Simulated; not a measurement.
# HgNa, PBE: a self-consistent calculation at fixed positions

Program: an electronic-structure code (development build), plane waves with its own PAW datasets. The cell is a known structure type with other elements put in, then strained and with its atoms displaced. It was generated, and needn't be a real material.

## Input

Lengths are in Å, energies in eV and positions fractional. Keys for the starting density, mixing and convergence are left out.

```yaml
crystal:
  lattice:
    - [3.627044, -0.073221, -0.072423]
    - [-0.073221, 3.600098, -0.080019]
    - [-0.072423, -0.080019, 3.816287]
  atoms:
    - { symbol: Hg, position: [0.023741, 0.020494, 0.005412] }
    - { symbol: Na, position: [0.48584, 0.558477, 0.51042] }
kpoints:
  mp_grid: { grid: [5, 5, 5], shift: [0.5, 0.0, 0.0] }
magnetization:
  spin_polarized: false
scf:
  occupations: { method: methfessel_paxton, width: 0.1315 }
  lower_state_search: "off"
hamiltonian:
  pseudopotentials: { kind: paw }
  xc: pbe
basis:
  ecutwfc: 420
```

## Result

- Free energy: -15300.3122 eV per cell, -7650.1561 eV per atom (its zero depends on the PAW datasets)
- Energy extrapolated to zero smearing: -15300.3122 eV per cell
- Valence electrons: 29
- k-points at the start of the run: 63
- Spin: not polarised

Electrons near each atom are the smooth valence density's integral over a sphere (radii in Å: Hg 1.40, Na 1.40). The spheres may overlap, only waves up to 11 Å⁻¹ are summed, and the values aren't ionic charges.

| Atom | Electrons |
|---|---|
| Hg 1 | 18.54 |
| Na 2 | 8.32 |

Long-wave Fourier components of the smooth valence density, as its integral over the cell times exp(-iG·r), in electrons:

| h k l | d, Å | Re | Im |
|---|---|---|---|
| 0 0 1 | 3.811 | 7.54 | -0.03 |
| 1 0 0 | 3.623 | 7.08 | -2.77 |
| 0 1 0 | 3.595 | 7.53 | 0.73 |
| 1 0 -1 | 2.680 | 17.4 | -0.32 |
| 0 1 -1 | 2.675 | 17.2 | -2.94 |
| 1 -1 0 | 2.607 | 16.5 | 2.52 |
| 1 0 1 | 2.575 | 16.8 | -1.82 |
| 0 1 1 | 2.559 | 16.2 | -4.33 |
| 1 1 0 | 2.500 | 15.9 | -4.55 |
| 1 -1 1 | 2.155 | 3.45 | -2.62 |
| 1 1 -1 | 2.149 | 2.89 | -0.90 |
| 1 -1 -1 | 2.148 | 3.77 | -2.68 |
| 1 1 1 | 2.037 | 2.50 | -0.62 |
| 0 0 2 | 1.906 | 12.2 | -1.16 |

This state isn't known to be the ground state.
